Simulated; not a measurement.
# Cu6PCS8, r2SCAN +U: a self-consistent calculation at fixed positions

Program: an electronic-structure code (development build), plane waves with its own PAW datasets. The cell is a crystal's, with a point defect. It was generated, and needn't be a real material.

## Input

Lengths are in Å, energies in eV and positions fractional. Keys for the starting density, mixing and convergence are left out.

```yaml
crystal:
  lattice:
    - [7.364079, 0.20288, 0.105305]
    - [0.176606, 6.42143, 0.081575]
    - [0.087849, 0.078176, 6.076405]
  atoms:
    - { symbol: Cu, position: [0.747133, 0.178767, 0.104048] }
    - { symbol: Cu, position: [0.758524, 0.82345, 0.588519] }
    - { symbol: Cu, position: [0.248267, 0.172629, 0.078448] }
    - { symbol: Cu, position: [0.245513, 0.809206, 0.585079] }
    - { symbol: P, position: [0.993556, 0.321078, 0.599784] }
    - { symbol: C, position: [0.511248, 0.667769, 0.112172] }
    - { symbol: Cu, position: [0.000337, 0.65086, 0.102711] }
    - { symbol: Cu, position: [0.501738, 0.365841, 0.605702] }
    - { symbol: S, position: [0.991763, 0.324233, 0.257252] }
    - { symbol: S, position: [0.502064, 0.680582, 0.759051] }
    - { symbol: S, position: [0.993173, 0.641363, 0.724095] }
    - { symbol: S, position: [0.49324, 0.361919, 0.217] }
    - { symbol: S, position: [0.732201, 0.824963, 0.215314] }
    - { symbol: S, position: [0.77587, 0.161514, 0.701049] }
    - { symbol: S, position: [0.268996, 0.835276, 0.213021] }
    - { symbol: S, position: [0.232324, 0.156716, 0.727919] }
kpoints:
  mp_grid: { grid: [3, 3, 3], shift: [0.0, 0.0, 0.0] }
magnetization:
  spin_polarized: false
scf:
  occupations: { method: fermi_dirac }
  lower_state_search: "off"
hamiltonian:
  pseudopotentials: { kind: paw }
  xc: r2scan
  hubbard:
    projectors: all-electron-ortho-atomic
    sites: [{ species: Cu, l: d, u: 6.98, j: 0.85 }]
total_charge: -1
basis:
  ecutwfc: 500
```

## Result

- Free energy: -48035.3478 eV per cell, -3002.2092 eV per atom (its zero depends on the PAW datasets)
- Energy extrapolated to zero smearing: -48035.3467 eV per cell
- Valence electrons: 172
- k-points at the start of the run: 14
- Spin: not polarised

Electrons near each atom are the smooth valence density's integral over a sphere (radii in Å: Cu 1.40, P 1.39, C 1.06, S 1.32). The spheres may overlap, only waves up to 11 Å⁻¹ are summed, and the values aren't ionic charges.

| Atom | Electrons |
|---|---|
| Cu 1 | 18.75 |
| Cu 2 | 18.92 |
| Cu 3 | 18.89 |
| Cu 4 | 18.79 |
| P 5 | 5.28 |
| C 6 | 3.36 |
| Cu 7 | 18.74 |
| Cu 8 | 18.62 |
| S 9 | 5.63 |
| S 10 | 5.41 |
| S 11 | 5.54 |
| S 12 | 5.40 |
| S 13 | 5.40 |
| S 14 | 5.62 |
| S 15 | 5.38 |
| S 16 | 5.57 |

Eigenvalues of the Hubbard occupation matrices (for one spin):

- Cu 1 3d: 0.98 0.99 0.99 0.99 0.99
- Cu 2 3d: 0.98 0.98 0.98 0.99 0.99
- Cu 3 3d: 0.98 0.98 0.99 0.99 0.99
- Cu 4 3d: 0.98 0.98 0.99 0.99 0.99
- Cu 7 3d: 0.98 0.98 0.99 0.99 0.99
- Cu 8 3d: 0.98 0.98 0.99 0.99 1.00

Long-wave Fourier components of the smooth valence density, as its integral over the cell times exp(-iG·r), in electrons:

| h k l | d, Å | Re | Im |
|---|---|---|---|
| 1 0 0 | 7.354 | 2.02 | 0.84 |
| 0 1 0 | 6.413 | 4.24 | 1.98 |
| 0 0 1 | 6.073 | -0.57 | -0.52 |
| 1 1 0 | 4.969 | 3.00 | 19.3 |
| 1 0 1 | 4.748 | 20.2 | -16.2 |
| 1 -1 0 | 4.708 | 1.41 | -19.3 |
| 1 0 -1 | 4.620 | 16.3 | 11.8 |
| 0 1 1 | 4.464 | -11.1 | -25.2 |
| 0 1 -1 | 4.357 | 14.5 | -22.6 |
| 1 1 1 | 3.919 | -16.3 | 6.50 |
| 1 1 -1 | 3.777 | -16.0 | -10.8 |
| 1 -1 -1 | 3.721 | -11.4 | -15.1 |
| 1 -1 1 | 3.720 | -10.9 | 10.1 |
| 2 0 0 | 3.677 | -26.5 | 0.54 |

This state isn't known to be the ground state.
